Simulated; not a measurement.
# LiO6ReBa2, PBE: a self-consistent calculation at fixed positions

Program: an electronic-structure code (development build), plane waves with its own PAW datasets. The cell is a known structure type with other elements put in, then strained and with its atoms displaced. It was generated, and needn't be a real material.

## Input

Lengths are in Å, energies in eV and positions fractional. Keys for the starting density, mixing and convergence are left out.

```yaml
crystal:
  lattice:
    - [0.077097, 4.026573, 3.907881]
    - [3.920502, -0.037546, 4.022525]
    - [3.996149, 4.216864, -0.113194]
  atoms:
    - { symbol: Li, position: [0.504434, 0.489052, 0.515891] }
    - { symbol: O, position: [0.753063, 0.257503, 0.252773] }
    - { symbol: O, position: [0.265775, 0.738316, 0.241665] }
    - { symbol: O, position: [0.258096, 0.763797, 0.739765] }
    - { symbol: O, position: [0.758575, 0.25817, 0.741161] }
    - { symbol: O, position: [0.239254, 0.239801, 0.754904] }
    - { symbol: O, position: [0.768189, 0.735905, 0.2395] }
    - { symbol: Re, position: [0.998375, 0.992992, 0.998652] }
    - { symbol: Ba, position: [0.2478, 0.246778, 0.244564] }
    - { symbol: Ba, position: [0.762538, 0.735062, 0.734874] }
kpoints:
  mp_grid: { grid: [4, 4, 4], shift: [0.0, 0.0, 0.5] }
magnetization:
  spin_polarized: false
scf:
  occupations: { method: fermi_dirac }
  lower_state_search: "off"
hamiltonian:
  pseudopotentials: { kind: paw }
  xc: pbe
basis:
  ecutwfc: 420
```

## Result

- Free energy: -26383.4791 eV per cell, -2638.3479 eV per atom (its zero depends on the PAW datasets)
- Energy extrapolated to zero smearing: -26383.4782 eV per cell
- Valence electrons: 74
- k-points at the start of the run: 32
- Spin: not polarised

Electrons near each atom are the smooth valence density's integral over a sphere (radii in Å: Li 1.40, O 0.95, Re 1.40, Ba 1.40). The spheres may overlap, only waves up to 11 Å⁻¹ are summed, and the values aren't ionic charges.

| Atom | Electrons |
|---|---|
| Li 1 | 3.79 |
| O 2 | 5.61 |
| O 3 | 5.59 |
| O 4 | 5.68 |
| O 5 | 5.63 |
| O 6 | 5.66 |
| O 7 | 5.64 |
| Re 8 | 14.02 |
| Ba 9 | 7.42 |
| Ba 10 | 7.43 |

Long-wave Fourier components of the smooth valence density, as the integral over the cell of the density times exp(-iG·r), in electrons:

| h k l | d, Å | Re | Im |
|---|---|---|---|
| 0 0 1 | 4.788 | 8.58 | 0.28 |
| 0 1 0 | 4.670 | 7.70 | 0.23 |
| 1 1 1 | 4.620 | 9.61 | 0.81 |
| 1 0 0 | 4.503 | 9.66 | 0.15 |
| 1 0 1 | 4.133 | 12.0 | -0.40 |
| 1 1 0 | 4.017 | 12.1 | -1.90 |
| 0 1 1 | 3.918 | 12.1 | 1.28 |
| 0 1 -1 | 2.965 | 7.45 | -0.39 |
| 1 1 2 | 2.899 | 7.02 | 2.12 |
| 1 2 1 | 2.807 | 6.73 | 1.67 |
| 2 1 1 | 2.804 | 6.65 | 0.09 |
| 1 0 -1 | 2.802 | 6.68 | -0.72 |
| 1 -1 0 | 2.791 | 6.48 | -1.34 |
| 1 0 2 | 2.540 | 4.65 | 0.59 |

This state isn't known to be the ground state.
